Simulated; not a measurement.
# S4Sn4, PBE: a self-consistent calculation at fixed positions

Program: an electronic-structure code (development build), plane waves with its own PAW datasets. The cell matches entry 1527226 of the Crystallography Open Database, at 1.007 times its volume per atom.

## Input

Lengths are in Å, energies in eV and positions fractional. Keys for the starting density, mixing and convergence are left out.

```yaml
crystal:
  lattice:
    - [4.21959998, 0.0, 0.0]
    - [0.0, 11.42599521, 0.0]
    - [0.0, 0.0, 4.10032863]
  atoms:
    - { symbol: S, position: [0.481, 0.8499, 0.25], spin: 0.125 }
    - { symbol: S, position: [0.519, 0.1501, 0.75], spin: 0.125 }
    - { symbol: S, position: [0.981, 0.6501, 0.75], spin: 0.125 }
    - { symbol: S, position: [0.019, 0.3499, 0.25], spin: 0.125 }
    - { symbol: Sn, position: [0.0765, 0.1232, 0.25], spin: 0.125 }
    - { symbol: Sn, position: [0.9235, 0.8768, 0.75], spin: 0.125 }
    - { symbol: Sn, position: [0.5765, 0.3768, 0.75], spin: 0.125 }
    - { symbol: Sn, position: [0.4235, 0.6232, 0.25], spin: 0.125 }
kpoints:
  mp_grid: { grid: [4, 2, 5], shift: [0.0, 0.5, 0.5] }
magnetization:
  spin_polarized: true
scf:
  occupations: { method: fermi_dirac, width: 0.0791 }
hamiltonian:
  pseudopotentials: { kind: paw }
  xc: pbe
basis:
  ecutwfc: 420
total_charge: -1.0
```

## Result

- Free energy: -27699.4747 eV per cell, -3462.4343 eV per atom (its zero depends on the PAW datasets)
- Energy extrapolated to zero smearing: -27699.4379 eV per cell
- Valence electrons: 81
- k-points at the start of the run: 9
- Spin: collinear, with every site's spin moment under 0.01 μB

Electrons near each atom are the smooth valence density's integral over a sphere (radii in Å: S 1.32, Sn 1.40). The spheres may overlap, only waves up to 11 Å⁻¹ are summed, and the values aren't ionic charges.

| Atom | Electrons |
|---|---|
| S 1 | 5.31 |
| S 2 | 5.31 |
| S 3 | 5.31 |
| S 4 | 5.31 |
| Sn 5 | 12.12 |
| Sn 6 | 12.12 |
| Sn 7 | 12.12 |
| Sn 8 | 12.12 |

Long-wave Fourier components of the smooth valence density, as its integral over the cell times exp(-iG·r), in electrons:

| h k l | d, Å | Re | Im |
|---|---|---|---|
| 0 2 0 | 5.713 | -4.80 | 0.00 |
| 1 1 0 | 3.958 | 16.3 | 0.00 |
| 1 -1 0 | 3.958 | 16.3 | 0.00 |
| 1 2 0 | 3.394 | -15.0 | 0.00 |
| 1 -2 0 | 3.394 | 15.0 | 0.00 |
| 0 2 1 | 3.331 | -23.4 | 0.00 |
| 0 2 -1 | 3.331 | 23.4 | 0.00 |
| 1 0 1 | 2.941 | -15.9 | 0.00 |
| 1 0 -1 | 2.941 | 15.9 | 0.00 |
| 0 4 0 | 2.857 | -38.6 | 0.00 |
| 1 1 1 | 2.848 | -27.0 | 0.00 |
| 1 1 -1 | 2.848 | 27.0 | 0.00 |
| 1 -1 1 | 2.848 | 27.0 | 0.00 |
| 1 -1 -1 | 2.848 | -27.0 | 0.00 |

This state isn't known to be the ground state.
